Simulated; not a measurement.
# Tm2O2Cl2, a composed functional: a self-consistent calculation at fixed positions

Program: an electronic-structure code (development build), plane waves with its own PAW datasets. The cell is a slab in vacuum. It was generated, and needn't be a real material.

## Input

Lengths are in Å, energies in eV and positions fractional. Keys for the starting density, mixing and convergence are left out.

```yaml
crystal:
  lattice:
    - [7.127148, 0.0, 0.0]
    - [-0.008955, 3.795753, 0.0]
    - [0.0, 0.0, 14.400549]
  atoms:
    - { symbol: Tm, position: [0.163022, 0.962048, 0.071947], spin: 2.0 }
    - { symbol: Tm, position: [0.814516, 0.49067, 0.205873], spin: 2.0 }
    - { symbol: O, position: [0.960896, 0.006136, 0.178901] }
    - { symbol: O, position: [0.005446, 0.442317, 0.067983] }
    - { symbol: Cl, position: [0.641105, 0.004314, 0.05286] }
    - { symbol: Cl, position: [0.351051, 0.56543, 0.201064] }
kpoints:
  mp_grid: { grid: [3, 5, 1], shift: [0.5, 0.0, 0.0] }
magnetization:
  spin_polarized: true
scf:
  occupations: { method: fermi_dirac, width: 0.0372 }
hamiltonian:
  pseudopotentials: { kind: paw }
  xc: { exchange: pbe, correlation: lda }
basis:
  ecutwfc: 420
```

## Result

- Free energy: -29337.9249 eV per cell, -4889.6542 eV per atom (its zero depends on the PAW datasets)
- Energy extrapolated to zero smearing: -29337.9081 eV per cell
- Valence electrons: 72
- k-points at the start of the run: 8
- Spin: collinear
- Total spin moment of the cell: about 4.0 μB

Electrons near each atom are the smooth valence density's integral over a sphere (radii in Å: Tm 1.40, O 0.95, Cl 1.28). The spheres may overlap, only waves up to 11 Å⁻¹ are summed, and the values aren't ionic charges. The spin moments are the program's own, from other spheres that don't overlap.

| Atom | Electrons | Spin moment, μB |
|---|---|---|
| Tm 1 | 20.90 | 1.70 |
| Tm 2 | 20.79 | 1.56 |
| O 3 | 5.72 | 0.19 |
| O 4 | 5.62 | 0.32 |
| Cl 5 | 6.16 | 0.10 |
| Cl 6 | 6.22 | 0.03 |

Long-wave Fourier components of the smooth valence density, as the integral over the cell of the density times exp(-iG·r), in electrons:

| h k l | d, Å | Re | Im |
|---|---|---|---|
| 0 0 1 | 14.400 | 43.0 | -48.0 |
| 0 0 2 | 7.200 | -4.86 | -44.2 |
| 1 0 0 | 7.127 | 22.8 | 2.37 |
| 1 0 1 | 6.388 | 22.9 | -22.0 |
| 1 0 -1 | 6.388 | 6.48 | 8.30 |
| 1 0 2 | 5.065 | -2.70 | -35.2 |
| 1 0 -2 | 5.065 | 2.46 | -2.59 |
| 0 0 3 | 4.800 | -15.4 | -11.1 |
| 1 0 3 | 3.981 | -27.2 | -18.9 |
| 1 0 -3 | 3.981 | 15.0 | -4.34 |
| 0 1 0 | 3.796 | 0.25 | 2.84 |
| 0 1 1 | 3.670 | 12.8 | 11.1 |
| 0 1 -1 | 3.670 | 9.55 | -6.93 |
| 0 0 4 | 3.600 | 4.47 | -1.43 |

This state isn't known to be the ground state. An open f shell has many self-consistent states, and a run often ends in a higher one.
